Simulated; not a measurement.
# Co6B4Yb2, r2SCAN +U: a self-consistent calculation at fixed positions

Program: an electronic-structure code (development build), plane waves with its own PAW datasets. The cell is a crystal's, with a point defect. It was generated, and needn't be a real material.

## Input

Lengths are in Å, energies in eV and positions fractional. Keys for the starting density, mixing and convergence are left out.

```yaml
crystal:
  lattice:
    - [5.117352, 0.130225, 0.093259]
    - [-2.445897, 4.279996, -0.084181]
    - [0.112996, -0.052538, 6.169769]
  atoms:
    - { symbol: Co, position: [0.474877, 0.982922, 0.241796] }
    - { symbol: Co, position: [0.487092, 0.014344, 0.740919] }
    - { symbol: Co, position: [0.507443, 0.526966, 0.257336] }
    - { symbol: Co, position: [0.487761, 0.503024, 0.732917] }
    - { symbol: B, position: [0.007205, 0.511918, 0.236817] }
    - { symbol: Co, position: [0.982485, 0.491848, 0.764383] }
    - { symbol: Yb, position: [0.978756, 0.006732, 0.999946] }
    - { symbol: Yb, position: [0.996128, 0.003217, 0.49271] }
    - { symbol: B, position: [0.341515, 0.65854, 0.002655] }
    - { symbol: B, position: [0.326732, 0.646759, 0.491039] }
    - { symbol: B, position: [0.656815, 0.350369, 0.993622] }
    - { symbol: Co, position: [0.637873, 0.300029, 0.501534] }
kpoints:
  mp_grid: { grid: [4, 4, 3], shift: [0.5, 0.0, 0.5] }
magnetization:
  spin_polarized: false
scf:
  occupations: { method: fermi_dirac }
hamiltonian:
  pseudopotentials: { kind: paw }
  xc: r2scan
  hubbard:
    projectors: all-electron-ortho-atomic
    sites:
      - { species: Co, l: d, u_eff: 4.01 }
      - { species: Yb, l: f, u_eff: 7.01 }
basis:
  ecutwfc: 500
```

## Result

- Free energy: -59003.9265 eV per cell, -4916.9939 eV per atom (its zero depends on the PAW datasets)
- Energy extrapolated to zero smearing: -59003.7920 eV per cell
- Valence electrons: 162
- k-points at the start of the run: 24
- Spin: not polarised

Electrons near each atom are the smooth valence density's integral over a sphere (radii in Å: Co 1.39, B 1.15, Yb 1.40). The spheres may overlap, only waves up to 11 Å⁻¹ are summed, and the values aren't ionic charges.

| Atom | Electrons |
|---|---|
| Co 1 | 17.38 |
| Co 2 | 17.60 |
| Co 3 | 17.46 |
| Co 4 | 17.58 |
| B 5 | 2.52 |
| Co 6 | 17.19 |
| Yb 7 | 22.25 |
| Yb 8 | 22.25 |
| B 9 | 2.85 |
| B 10 | 2.93 |
| B 11 | 2.80 |
| Co 12 | 18.06 |

Eigenvalues of the Hubbard occupation matrices (for one spin):

- Co 1 3d: 0.61 0.74 0.78 0.91 0.92
- Co 2 3d: 0.66 0.69 0.81 0.90 0.92
- Co 3 3d: 0.62 0.75 0.81 0.88 0.92
- Co 4 3d: 0.62 0.77 0.78 0.89 0.92
- Co 6 3d: 0.63 0.75 0.77 0.91 0.92
- Yb 7 4f: 0.99 0.99 0.99 0.99 0.99 0.99 0.99
- Yb 8 4f: 0.99 0.99 0.99 0.99 0.99 0.99 0.99
- Co 12 3d: 0.56 0.66 0.85 0.92 0.95

Long-wave Fourier components of the smooth valence density, as its integral over the cell times exp(-iG·r), in electrons:

| h k l | d, Å | Re | Im |
|---|---|---|---|
| 0 0 1 | 6.166 | -14.1 | 12.3 |
| 1 0 0 | 4.507 | -15.4 | 10.0 |
| 0 1 0 | 4.340 | 14.6 | -11.0 |
| 1 -1 0 | 4.307 | 12.3 | -7.24 |
| 1 0 1 | 3.679 | 10.1 | 4.30 |
| 1 -1 1 | 3.600 | 6.05 | -0.46 |
| 1 0 -1 | 3.599 | 12.4 | -17.8 |
| 0 1 -1 | 3.581 | -1.91 | 24.3 |
| 0 1 1 | 3.518 | 9.82 | -1.67 |
| 1 -1 -1 | 3.465 | -0.12 | 24.7 |
| 0 0 2 | 3.083 | -14.2 | -0.70 |
| 1 1 0 | 2.576 | 31.1 | -0.61 |
| 1 0 2 | 2.572 | 53.5 | 19.4 |
| 1 -1 2 | 2.556 | 34.5 | -4.35 |

This state isn't known to be the ground state.
